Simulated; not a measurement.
# Ge, PBE: a self-consistent calculation at fixed positions

Program: an electronic-structure code (development build), plane waves with its own PAW datasets. The cell is a known structure type with other elements put in, then strained and with its atoms displaced. It was generated, and needn't be a real material.

## Input

Lengths are in Å, energies in eV and positions fractional. Keys for the starting density, mixing and convergence are left out.

```yaml
crystal:
  lattice:
    - [0.004351, 2.809792, -0.002016]
    - [2.792407, 0.004351, 0.005759]
    - [1.393102, 1.408919, -2.561357]
  atoms:
    - { symbol: Ge, position: [0.002522, 0.984635, 0.989381] }
kpoints:
  mp_grid: { grid: [7, 7, 7], shift: [0.5, 0.5, 0.5] }
magnetization:
  spin_polarized: false
scf:
  occupations: { method: fermi_dirac }
  lower_state_search: "off"
hamiltonian:
  pseudopotentials: { kind: paw }
  xc: pbe
basis:
  ecutwfc: 420
```

## Result

- Free energy: -4294.6066 eV per cell, -4294.6066 eV per atom (its zero depends on the PAW datasets)
- Energy extrapolated to zero smearing: -4294.5963 eV per cell
- Valence electrons: 14
- k-points at the start of the run: 172
- Spin: not polarised

Electrons near each atom are the smooth valence density's integral over a sphere (radii in Å: Ge 1.40). The spheres may overlap, only waves up to 11 Å⁻¹ are summed, and the values aren't ionic charges.

| Atom | Electrons |
|---|---|
| Ge 1 | 12.62 |

Long-wave Fourier components of the smooth valence density, as its integral over the cell times exp(-iG·r), in electrons:

| h k l | d, Å | Re | Im |
|---|---|---|---|
| 0 0 1 | 2.563 | 8.72 | 0.58 |
| 1 0 1 | 2.466 | 8.48 | 0.43 |
| 1 0 0 | 2.462 | 8.48 | -0.13 |
| 0 1 0 | 2.457 | 8.43 | 0.82 |
| 0 1 1 | 2.448 | 8.33 | 1.37 |
| 1 1 1 | 1.984 | 7.13 | 1.06 |
| 1 -1 0 | 1.978 | 7.14 | -0.81 |
| 1 1 0 | 1.570 | 5.88 | 0.48 |
| 1 -1 1 | 1.569 | 5.89 | -0.27 |
| 1 1 2 | 1.567 | 5.75 | 1.25 |
| 1 -1 -1 | 1.563 | 5.78 | -1.05 |
| 1 0 2 | 1.461 | 5.46 | 0.65 |
| 0 1 -1 | 1.460 | 5.49 | 0.16 |
| 1 0 -1 | 1.459 | 5.47 | -0.45 |

This state isn't known to be the ground state.
